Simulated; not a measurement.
# HoBaFe2O5, r2SCAN: a self-consistent calculation at fixed positions

Program: an electronic-structure code (development build), plane waves with its own PAW datasets. The cell is disordered. It was generated, and needn't be a real material.

## Input

Lengths are in Å, energies in eV and positions fractional. Keys for the starting density, mixing and convergence are left out.

```yaml
crystal:
  lattice:
    - [5.766309, 0.276483, -0.686543]
    - [0.171458, 4.631614, 0.588735]
    - [0.492556, 0.312455, 4.508977]
  atoms:
    - { symbol: Ho, position: [0.200266, 0.709225, 0.316624] }
    - { symbol: Ba, position: [0.42997, 0.110287, 0.729035] }
    - { symbol: Fe, position: [0.914464, 0.924083, 0.814499] }
    - { symbol: Fe, position: [0.982428, 0.259501, 0.149534] }
    - { symbol: O, position: [0.682167, 0.502279, 0.050181] }
    - { symbol: O, position: [0.746421, 0.955182, 0.279409] }
    - { symbol: O, position: [0.879341, 0.508958, 0.741926] }
    - { symbol: O, position: [0.420079, 0.571746, 0.919409] }
    - { symbol: O, position: [0.143111, 0.569933, 0.842582] }
kpoints:
  mp_grid: { grid: [3, 4, 4], shift: [0.0, 0.5, 0.5] }
magnetization:
  spin_polarized: false
scf:
  occupations: { method: fermi_dirac }
  lower_state_search: standard
hamiltonian:
  pseudopotentials: { kind: paw }
  xc: r2scan
basis:
  ecutwfc: 500
```

## Result

- Free energy: -29093.5987 eV per cell, -3232.6221 eV per atom (its zero depends on the PAW datasets)
- Energy extrapolated to zero smearing: -29093.3198 eV per cell
- Valence electrons: 93
- k-points at the start of the run: 24
- Spin: not polarised

Electrons near each atom are the smooth valence density's integral over a sphere (radii in Å: Ho 1.40, Ba 1.40, Fe 1.40, O 0.95). The spheres may overlap, only waves up to 11 Å⁻¹ are summed, and the values aren't ionic charges.

| Atom | Electrons |
|---|---|
| Ho 1 | 19.09 |
| Ba 2 | 7.50 |
| Fe 3 | 15.61 |
| Fe 4 | 15.98 |
| O 5 | 5.54 |
| O 6 | 5.50 |
| O 7 | 5.55 |
| O 8 | 5.71 |
| O 9 | 5.73 |

Long-wave Fourier components of the smooth valence density, as its integral over the cell times exp(-iG·r), in electrons:

| h k l | d, Å | Re | Im |
|---|---|---|---|
| 1 0 0 | 5.799 | 26.1 | -3.88 |
| 0 1 0 | 4.569 | -3.04 | 11.4 |
| 0 0 1 | 4.457 | 16.9 | -2.85 |
| 1 1 0 | 3.720 | 16.2 | 9.58 |
| 1 0 -1 | 3.569 | 14.7 | 12.2 |
| 0 1 1 | 3.562 | -7.02 | -3.79 |
| 1 0 1 | 3.499 | -2.71 | 4.42 |
| 1 -1 0 | 3.470 | -7.57 | 11.0 |
| 1 1 1 | 3.090 | -6.19 | -18.1 |
| 1 -1 -1 | 2.983 | -2.61 | -8.81 |
| 0 1 -1 | 2.915 | -3.94 | -10.1 |
| 2 0 0 | 2.899 | 1.80 | 6.92 |
| 1 1 -1 | 2.668 | 13.1 | 1.27 |
| 1 -1 1 | 2.545 | 21.2 | 21.5 |

This state isn't known to be the ground state.
